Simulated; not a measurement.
# Bi2NdZrO4, r2SCAN: a self-consistent calculation at fixed positions

Program: an electronic-structure code (development build), plane waves with its own PAW datasets. The cell is a known structure type with other elements put in, then strained and with its atoms displaced. It was generated, and needn't be a real material.

## Input

Lengths are in Å, energies in eV and positions fractional. Keys for the starting density, mixing and convergence are left out.

```yaml
crystal:
  lattice:
    - [3.851373, 0.089128, -0.009958]
    - [0.089128, 3.933476, 0.129004]
    - [-0.024172, 0.313128, 8.991912]
  atoms:
    - { symbol: Bi, position: [0.445173, 0.501559, 0.730133] }
    - { symbol: Bi, position: [0.496599, 0.437572, 0.265086] }
    - { symbol: Nd, position: [0.033567, 0.018203, 0.01116] }
    - { symbol: Zr, position: [0.007877, 0.968168, 0.509002] }
    - { symbol: O, position: [0.474134, 0.049163, 0.838549] }
    - { symbol: O, position: [0.95524, 0.465508, 0.846175] }
    - { symbol: O, position: [0.506204, 0.005709, 0.141125] }
    - { symbol: O, position: [0.034261, 0.572543, 0.157595] }
kpoints:
  mp_grid: { grid: [5, 5, 2], shift: [0.0, 0.0, 0.0] }
magnetization:
  spin_polarized: false
scf:
  occupations: { method: fermi_dirac, width: 0.0636 }
  lower_state_search: standard
hamiltonian:
  pseudopotentials: { kind: paw }
  xc: r2scan
basis:
  ecutwfc: 500
```

## Result

- Free energy: -38632.4697 eV per cell, -4829.0587 eV per atom (its zero depends on the PAW datasets)
- Energy extrapolated to zero smearing: -38632.3655 eV per cell
- Valence electrons: 80
- k-points at the start of the run: 26
- Spin: not polarised

Electrons near each atom are the smooth valence density's integral over a sphere (radii in Å: Bi 1.40, Nd 1.40, Zr 1.40, O 0.95). The spheres may overlap, only waves up to 11 Å⁻¹ are summed, and the values aren't ionic charges.

| Atom | Electrons |
|---|---|
| Bi 1 | 13.03 |
| Bi 2 | 12.95 |
| Nd 3 | 11.81 |
| Zr 4 | 9.81 |
| O 5 | 5.79 |
| O 6 | 5.75 |
| O 7 | 5.81 |
| O 8 | 5.80 |

Long-wave Fourier components of the smooth valence density, as its integral over the cell times exp(-iG·r), in electrons:

| h k l | d, Å | Re | Im |
|---|---|---|---|
| 0 0 1 | 8.977 | 12.0 | 0.04 |
| 0 0 2 | 4.488 | -10.6 | -3.22 |
| 0 1 0 | 3.924 | -2.65 | -3.80 |
| 1 0 0 | 3.848 | -3.51 | -5.97 |
| 0 1 1 | 3.688 | 3.69 | -3.29 |
| 1 0 -1 | 3.547 | 0.93 | -0.93 |
| 1 0 1 | 3.527 | 4.15 | -0.93 |
| 0 1 -1 | 3.509 | 3.53 | -1.26 |
| 0 1 2 | 3.058 | 32.5 | 1.51 |
| 0 0 3 | 2.992 | -11.7 | -1.43 |
| 1 0 -2 | 2.933 | 28.0 | 1.99 |
| 1 0 2 | 2.911 | 23.6 | 0.50 |
| 0 1 -2 | 2.860 | 21.4 | 4.95 |
| 1 1 0 | 2.813 | 8.56 | 5.70 |

This state isn't known to be the ground state.
